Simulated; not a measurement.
# O8La4AuLi, LDA: a self-consistent calculation at fixed positions

Program: an electronic-structure code (development build), plane waves with its own PAW datasets. The cell is strained, with displaced atoms. It was generated, and needn't be a real material.

## Input

Lengths are in Å, energies in eV and positions fractional. Keys for the starting density, mixing and convergence are left out.

```yaml
crystal:
  lattice:
    - [-5.634797, 0.126837, 0.066587]
    - [0.126703, -5.569931, -0.066793]
    - [-0.135306, 2.857219, 6.089787]
  atoms:
    - { symbol: O, position: [0.753067, 0.755389, 0.002446] }
    - { symbol: O, position: [0.243585, 0.246412, 0.994262] }
    - { symbol: O, position: [0.753162, 0.243703, 0.000591] }
    - { symbol: O, position: [0.253073, 0.749063, 0.002424] }
    - { symbol: La, position: [0.000653, 0.144181, 0.30804] }
    - { symbol: La, position: [0.990386, 0.861802, 0.705225] }
    - { symbol: La, position: [0.496875, 0.34617, 0.698838] }
    - { symbol: La, position: [0.498844, 0.649003, 0.304189] }
    - { symbol: Au, position: [0.505192, 0.99793, 0.998067] }
    - { symbol: O, position: [0.754465, 0.006577, 0.501188] }
    - { symbol: O, position: [0.250722, 0.498481, 0.497538] }
    - { symbol: O, position: [0.24849, 0.00338, 0.498359] }
    - { symbol: O, position: [0.743705, 0.495636, 0.497379] }
    - { symbol: Li, position: [0.004615, 0.495231, 0.996478] }
kpoints:
  mp_grid: { grid: [3, 4, 3], shift: [0.0, 0.0, 0.0] }
magnetization:
  spin_polarized: false
scf:
  occupations: { method: methfessel_paxton, width: 0.0687 }
  lower_state_search: "off"
hamiltonian:
  pseudopotentials: { kind: paw }
  xc: lda
basis:
  ecutwfc: 420
```

## Result

- Free energy: -41832.2380 eV per cell, -2988.0170 eV per atom (its zero depends on the PAW datasets)
- Energy extrapolated to zero smearing: -41832.2380 eV per cell
- Valence electrons: 114
- k-points at the start of the run: 19
- Spin: not polarised

Electrons near each atom are the smooth valence density's integral over a sphere (radii in Å: O 0.95, La 1.40, Au 1.40, Li 1.40). The spheres may overlap, only waves up to 11 Å⁻¹ are summed, and the values aren't ionic charges.

| Atom | Electrons |
|---|---|
| O 1 | 5.65 |
| O 2 | 5.62 |
| O 3 | 5.70 |
| O 4 | 5.67 |
| La 5 | 8.48 |
| La 6 | 8.39 |
| La 7 | 8.44 |
| La 8 | 8.42 |
| Au 9 | 18.47 |
| O 10 | 5.76 |
| O 11 | 5.73 |
| O 12 | 5.75 |
| O 13 | 5.73 |
| Li 14 | 3.53 |

Long-wave Fourier components of the smooth valence density, as the integral over the cell of the density times exp(-iG·r), in electrons:

| h k l | d, Å | Re | Im |
|---|---|---|---|
| 0 0 1 | 6.054 | 8.24 | 0.32 |
| 1 0 0 | 5.629 | -13.5 | 0.66 |
| 0 1 -1 | 5.101 | 12.8 | 0.37 |
| 0 1 0 | 5.012 | 14.5 | -0.74 |
| 1 0 1 | 4.170 | -11.9 | 0.33 |
| 1 0 -1 | 4.076 | -11.4 | 0.39 |
| 1 -1 1 | 3.879 | -3.54 | 1.30 |
| 1 -1 0 | 3.802 | -1.28 | 1.69 |
| 1 1 -1 | 3.688 | -3.23 | 1.23 |
| 1 1 0 | 3.687 | -1.73 | 0.48 |
| 0 1 -2 | 3.304 | 10.1 | -0.58 |
| 0 1 1 | 3.232 | 11.1 | 1.38 |
| 0 0 2 | 3.027 | 36.7 | 1.39 |
| 1 -1 2 | 2.907 | -27.8 | 1.56 |

This state isn't known to be the ground state.
